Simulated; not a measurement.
# Au3Zn, HSE06: a self-consistent calculation at fixed positions

Program: an electronic-structure code (development build), plane waves with its own PAW datasets. The cell is a known structure type with other elements put in, at an estimated volume. It was generated, and needn't be a real material.

## Input

Lengths are in Å, energies in eV and positions fractional. Keys for the starting density, mixing and convergence are left out.

```yaml
crystal:
  lattice:
    - [4.018983, 0.0, 0.0]
    - [0.0, 4.018983, 0.0]
    - [0.0, 0.0, 4.018983]
  atoms:
    - { symbol: Au, position: [0.0, 0.5, 0.5] }
    - { symbol: Au, position: [0.5, 0.0, 0.5] }
    - { symbol: Au, position: [0.5, 0.5, 0.0] }
    - { symbol: Zn, position: [0.0, 0.0, 0.0] }
kpoints:
  mp_grid: { grid: [3, 3, 3], shift: [0, 0, 0] }
magnetization:
  spin_polarized: false
scf:
  occupations: { method: fermi_dirac }
hamiltonian:
  pseudopotentials: { kind: paw }
  xc: hse06
basis:
  ecutwfc: 420
```

## Result

The hybrid ran on the mesh above. Its free energy and density were then corrected to a 5×5×5 mesh, by adding the change that a PBE run showed between the two meshes.

- Free energy: -42776.2370 eV per cell, -10694.0592 eV per atom (its zero depends on the PAW datasets)
- Valence electrons: 69
- k-points at the start of the run: 4
- Spin: not polarised

Electrons near each atom are the smooth valence density's integral over a sphere (radii in Å: Au 1.40, Zn 1.40). The spheres may overlap, only waves up to 11 Å⁻¹ are summed, and the values aren't ionic charges.

| Atom | Electrons |
|---|---|
| Au 1 | 17.93 |
| Au 2 | 17.93 |
| Au 3 | 17.93 |
| Zn 4 | 11.16 |

Long-wave Fourier components of the smooth valence density, as the integral over the cell of the density times exp(-iG·r), in electrons:

| h k l | d, Å | Re | Im |
|---|---|---|---|
| 0 0 1 | 4.019 | -4.75 | 0.00 |
| 0 1 0 | 4.019 | -4.75 | 0.00 |
| 1 0 0 | 4.019 | -4.75 | 0.00 |
| 0 1 1 | 2.842 | -2.98 | 0.00 |
| 0 1 -1 | 2.842 | -2.98 | 0.00 |
| 1 0 1 | 2.842 | -2.98 | 0.00 |
| 1 0 -1 | 2.842 | -2.98 | 0.00 |
| 1 1 0 | 2.842 | -2.98 | 0.00 |
| 1 -1 0 | 2.842 | -2.98 | 0.00 |
| 1 1 1 | 2.320 | 33.7 | 0.00 |
| 1 1 -1 | 2.320 | 33.7 | 0.00 |
| 1 -1 1 | 2.320 | 33.7 | 0.00 |
| 1 -1 -1 | 2.320 | 33.7 | 0.00 |
| 0 0 2 | 2.010 | 27.8 | 0.00 |

This state isn't known to be the ground state.
